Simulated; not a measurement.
# O8Fe4H4, PBE +U: a self-consistent calculation at fixed positions

Program: an electronic-structure code (development build), plane waves with its own PAW datasets. The cell is a known structure type with other elements put in, at an estimated volume. It was generated, and needn't be a real material.

## Input

Lengths are in Å, energies in eV and positions fractional. Keys for the starting density, mixing and convergence are left out.

```yaml
crystal:
  lattice:
    - [4.68727126, -6.34100549, 0.0]
    - [1.56242375, -6.34100549, -3.9263506]
    - [3.1248475, 0.0, -3.9263506]
  atoms:
    - { symbol: O, position: [0.104, 0.748, 0.97] }
    - { symbol: O, position: [0.604, 0.248, 0.47] }
    - { symbol: O, position: [0.428, 0.72, 0.498] }
    - { symbol: O, position: [0.928, 0.22, 0.998] }
    - { symbol: O, position: [0.485, 0.927, 0.809] }
    - { symbol: O, position: [0.985, 0.427, 0.309] }
    - { symbol: O, position: [0.029, 0.559, 0.677] }
    - { symbol: O, position: [0.529, 0.059, 0.177] }
    - { symbol: Fe, position: [0.286, 0.358, 0.392] }
    - { symbol: Fe, position: [0.786, 0.858, 0.892] }
    - { symbol: Fe, position: [0.214, 0.142, 0.108] }
    - { symbol: Fe, position: [0.714, 0.642, 0.608] }
    - { symbol: H, position: [0.4675, 0.4865, 0.0555] }
    - { symbol: H, position: [0.9675, 0.9865, 0.5555] }
    - { symbol: H, position: [0.2405, 0.8055, 0.2365] }
    - { symbol: H, position: [0.7405, 0.3055, 0.7365] }
kpoints:
  mp_grid: { grid: [4, 4, 4], shift: [0.0, 0.0, 0.0] }
magnetization:
  spin_polarized: true
scf:
  occupations: { method: tetrahedron }
hamiltonian:
  pseudopotentials: { kind: paw }
  xc: pbe
  hubbard: { projectors: atomic, sites: [{ species: Fe, l: d, u_eff: 2.32 }] }
basis:
  ecutwfc: 420
```

## Result

- Free energy: -22504.4208 eV per cell, -1406.5263 eV per atom (its zero depends on the PAW datasets)
- Valence electrons: 116
- k-points at the start of the run: 36 (the crystal's symmetry wasn't imposed)
- Spin: collinear
- Total spin moment of the cell: about 0.0 μB

Electrons near each atom are the smooth valence density's integral over a sphere (radii in Å: O 0.95, Fe 1.40, H 0.66). The spheres may overlap, only waves up to 11 Å⁻¹ are summed, and the values aren't ionic charges. The spin moments are the program's own, from other spheres that don't overlap.

| Atom | Electrons | Spin moment, μB |
|---|---|---|
| O 1 | 5.48 | 0.00 |
| O 2 | 5.48 | 0.00 |
| O 3 | 5.48 | 0.00 |
| O 4 | 5.48 | 0.00 |
| O 5 | 5.67 | 0.03 |
| O 6 | 5.67 | -0.03 |
| O 7 | 5.67 | 0.04 |
| O 8 | 5.67 | -0.04 |
| Fe 9 | 15.66 | 3.60 |
| Fe 10 | 15.66 | -3.60 |
| Fe 11 | 15.66 | -3.60 |
| Fe 12 | 15.66 | 3.60 |
| H 13 | 0.38 | -0.09 |
| H 14 | 0.38 | 0.09 |
| H 15 | 0.38 | 0.08 |
| H 16 | 0.38 | -0.08 |

Long-wave Fourier components of the smooth valence density, as its integral over the cell times exp(-iG·r), in electrons:

| h k l | d, Å | Re | Im |
|---|---|---|---|
| 1 1 0 | 6.341 | -38.2 | 0.00 |
| 1 0 -1 | 3.338 | 41.9 | -2.81 |
| 1 2 1 | 3.338 | -41.9 | -2.80 |
| 2 2 0 | 3.171 | -6.15 | 0.00 |
| 2 1 1 | 3.034 | -10.3 | 0.00 |
| 1 0 1 | 3.034 | -10.3 | 0.00 |
| 3 2 1 | 2.513 | 52.1 | 0.00 |
| 0 1 -1 | 2.513 | 52.1 | 0.00 |
| 2 1 -1 | 2.467 | -10.5 | -4.92 |
| 2 3 1 | 2.467 | 10.6 | -4.92 |
| 2 0 0 | 2.401 | -14.2 | -2.38 |
| 1 -1 0 | 2.401 | 14.2 | 2.38 |
| 2 2 2 | 2.401 | 14.2 | -2.38 |
| 1 1 2 | 2.401 | -14.2 | 2.37 |

This state isn't known to be the ground state.
